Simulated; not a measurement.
# Nb2La3N5, r2SCAN: a self-consistent calculation at fixed positions

Program: an electronic-structure code (development build), plane waves with its own PAW datasets. The cell is a crystal's, with a point defect. It was generated, and needn't be a real material.

## Input

Lengths are in Å, energies in eV and positions fractional. Keys for the starting density, mixing and convergence are left out.

```yaml
crystal:
  lattice:
    - [0.005944, 4.061239, -0.004449]
    - [4.063445, 0.005944, -0.004137]
    - [2.044937, 2.044607, -10.042195]
  atoms:
    - { symbol: Nb, position: [0.40159, 0.391048, 0.19911] }
    - { symbol: Nb, position: [0.596414, 0.59503, 0.797315] }
    - { symbol: La, position: [0.994323, 0.996759, 0.000425] }
    - { symbol: La, position: [0.815774, 0.82298, 0.363148] }
    - { symbol: La, position: [0.183761, 0.179472, 0.639358] }
    - { symbol: "N", position: [0.297458, 0.317979, 0.399668] }
    - { symbol: "N", position: [0.698686, 0.688573, 0.608505] }
    - { symbol: "N", position: [0.921511, 0.418527, 0.166148] }
    - { symbol: "N", position: [0.420995, 0.908387, 0.165385] }
    - { symbol: "N", position: [0.080201, 0.583092, 0.838147] }
kpoints:
  mp_grid: { grid: [5, 5, 2], shift: [0.5, 0.0, 0.5] }
magnetization:
  spin_polarized: false
scf:
  occupations: { method: fermi_dirac }
  lower_state_search: "off"
hamiltonian:
  pseudopotentials: { kind: paw }
  xc: r2scan
basis:
  ecutwfc: 500
```

## Result

- Free energy: -29859.1617 eV per cell, -2985.9162 eV per atom (its zero depends on the PAW datasets)
- Energy extrapolated to zero smearing: -29859.1003 eV per cell
- Valence electrons: 84
- k-points at the start of the run: 25
- Spin: not polarised

Electrons near each atom are the smooth valence density's integral over a sphere (radii in Å: Nb 1.40, La 1.40, N 1.02). The spheres may overlap, only waves up to 11 Å⁻¹ are summed, and the values aren't ionic charges.

| Atom | Electrons |
|---|---|
| Nb 1 | 11.93 |
| Nb 2 | 11.80 |
| La 3 | 8.27 |
| La 4 | 8.20 |
| La 5 | 8.24 |
| N 6 | 4.85 |
| N 7 | 4.92 |
| N 8 | 4.98 |
| N 9 | 4.98 |
| N 10 | 4.95 |

Long-wave Fourier components of the smooth valence density, as its integral over the cell times exp(-iG·r), in electrons:

| h k l | d, Å | Re | Im |
|---|---|---|---|
| 0 0 1 | 10.038 | 4.29 | -3.87 |
| 0 0 2 | 5.019 | -15.5 | -4.22 |
| 0 1 1 | 3.984 | -8.75 | -2.29 |
| 1 0 1 | 3.982 | -1.91 | 1.90 |
| 0 1 0 | 3.981 | -9.69 | 1.75 |
| 1 0 0 | 3.979 | -2.40 | -1.85 |
| 0 1 2 | 3.476 | 6.34 | -3.64 |
| 1 0 2 | 3.475 | 7.27 | 3.89 |
| 0 1 -1 | 3.470 | 6.84 | 4.13 |
| 1 0 -1 | 3.469 | 6.72 | -3.37 |
| 0 0 3 | 3.346 | -7.64 | -0.81 |
| 1 1 1 | 2.877 | 20.5 | 0.70 |
| 1 -1 0 | 2.868 | 20.4 | 0.14 |
| 0 1 3 | 2.859 | 18.7 | -0.61 |

This state isn't known to be the ground state.
